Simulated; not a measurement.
# Ca2Pb6, PBE: a self-consistent calculation at fixed positions

Program: an electronic-structure code (development build), plane waves with its own PAW datasets. The cell is disordered. It was generated, and needn't be a real material.

## Input

Lengths are in Å, energies in eV and positions fractional. Keys for the starting density, mixing and convergence are left out.

```yaml
crystal:
  lattice:
    - [6.097445, 0.393846, 0.771185]
    - [0.609294, 6.650168, -1.470725]
    - [-0.127238, -1.018708, 6.209966]
  atoms:
    - { symbol: Ca, position: [0.770275, 0.357569, 0.308094] }
    - { symbol: Ca, position: [0.227426, 0.588303, 0.462178] }
    - { symbol: Pb, position: [0.651085, 0.8253, 0.27411] }
    - { symbol: Pb, position: [0.387065, 0.154275, 0.011518] }
    - { symbol: Pb, position: [0.41696, 0.541677, 0.902475] }
    - { symbol: Pb, position: [0.111837, 0.938155, 0.246337] }
    - { symbol: Pb, position: [0.981683, 0.151113, 0.767675] }
    - { symbol: Pb, position: [0.752095, 0.780728, 0.770399] }
kpoints:
  mp_grid: { grid: [3, 3, 3], shift: [0.5, 0.5, 0.0] }
magnetization:
  spin_polarized: false
scf:
  occupations: { method: fermi_dirac, width: 0.0696 }
  lower_state_search: "off"
hamiltonian:
  pseudopotentials: { kind: paw }
  xc: pbe
basis:
  ecutwfc: 420
```

## Result

- Free energy: -75071.8035 eV per cell, -9383.9754 eV per atom (its zero depends on the PAW datasets)
- Energy extrapolated to zero smearing: -75071.7699 eV per cell
- Valence electrons: 104
- k-points at the start of the run: 14
- Spin: not polarised

Electrons near each atom are the smooth valence density's integral over a sphere (radii in Å: Ca 1.40, Pb 1.40). The spheres may overlap, only waves up to 11 Å⁻¹ are summed, and the values aren't ionic charges.

| Atom | Electrons |
|---|---|
| Ca 1 | 8.46 |
| Ca 2 | 8.46 |
| Pb 3 | 12.09 |
| Pb 4 | 12.14 |
| Pb 5 | 12.11 |
| Pb 6 | 12.14 |
| Pb 7 | 12.05 |
| Pb 8 | 12.14 |

Long-wave Fourier components of the smooth valence density, as its integral over the cell times exp(-iG·r), in electrons:

| h k l | d, Å | Re | Im |
|---|---|---|---|
| 0 1 0 | 6.255 | 8.50 | 8.21 |
| 1 0 0 | 6.042 | -2.93 | 1.58 |
| 0 0 1 | 5.777 | 11.4 | -3.75 |
| 0 1 -1 | 5.418 | 1.05 | -2.47 |
| 1 1 0 | 4.773 | 4.52 | -3.62 |
| 1 0 1 | 4.531 | -16.5 | -3.73 |
| 1 1 -1 | 4.047 | -1.27 | 1.55 |
| 1 -1 1 | 4.020 | -2.74 | 7.38 |
| 1 -1 0 | 4.016 | 20.5 | 8.93 |
| 1 0 -1 | 3.892 | -10.9 | -8.29 |
| 0 1 1 | 3.604 | 8.97 | -13.4 |
| 1 1 1 | 3.397 | -7.49 | -1.96 |
| 0 2 -1 | 3.347 | -22.9 | -2.84 |
| 0 2 0 | 3.128 | -3.48 | -3.53 |

This state isn't known to be the ground state.
